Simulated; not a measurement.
# CBrI, PBE: a self-consistent calculation at fixed positions

Program: an electronic-structure code (development build), plane waves with its own PAW datasets. The system is an isolated atom, molecule or cluster in a periodic box.

## Input

Lengths are in Å, energies in eV and positions fractional. Keys for the starting density, mixing and convergence are left out.

```yaml
crystal:
  lattice:
    - [14.875234, 0.0, 0.0]
    - [0.0, 14.875234, 0.0]
    - [0.0, 0.0, 14.875234]
  atoms:
    - { symbol: C, position: [0.5, 0.5, 0.5] }
    - { symbol: Br, position: [0.59951269, 0.5, 0.56903499] }
    - { symbol: I, position: [0.39292305, 0.5, 0.574282548] }
kpoints:
  mp_grid: { grid: [1, 1, 1], shift: [0.0, 0.0, 0.0] }
magnetization:
  spin_polarized: false
scf:
  occupations: { method: fermi_dirac }
  lower_state_search: "off"
hamiltonian:
  pseudopotentials: { kind: paw }
  xc: pbe
basis:
  ecutwfc: 420
```

## Result

- Free energy: -10542.8740 eV per cell, -3514.2913 eV per atom (its zero depends on the PAW datasets)
- Energy extrapolated to zero smearing: -10542.8716 eV per cell
- Valence electrons: 28
- k-points at the start of the run: 1
- Spin: not polarised

Electrons near each atom are the smooth valence density's integral over a sphere (radii in Å: C 1.06, Br 1.40, I 1.40). The spheres may overlap, only waves up to 11 Å⁻¹ are summed, and the values aren't ionic charges.

| Atom | Electrons |
|---|---|
| C 1 | 3.75 |
| Br 2 | 6.30 |
| I 3 | 15.27 |

Long-wave Fourier components of the smooth valence density, as its integral over the cell times exp(-iG·r), in electrons:

| h k l | d, Å | Re | Im |
|---|---|---|---|
| 0 0 1 | 14.875 | -24.8 | 10.1 |
| 0 1 0 | 14.875 | -27.2 | 0.00 |
| 1 0 0 | 14.875 | -22.4 | -6.35 |
| 0 1 1 | 10.518 | 24.1 | -9.87 |
| 0 1 -1 | 10.518 | 24.1 | 9.87 |
| 1 0 1 | 10.518 | 22.8 | -2.29 |
| 1 0 -1 | 10.518 | 16.9 | 13.3 |
| 1 1 0 | 10.518 | 21.7 | 6.24 |
| 1 -1 0 | 10.518 | 21.7 | 6.24 |
| 1 1 1 | 8.588 | -22.2 | 2.17 |
| 1 1 -1 | 8.588 | -16.5 | -13.0 |
| 1 -1 1 | 8.588 | -22.2 | 2.17 |
| 1 -1 -1 | 8.588 | -16.5 | -13.0 |
| 0 0 2 | 7.438 | 16.6 | -16.7 |

This state isn't known to be the ground state.
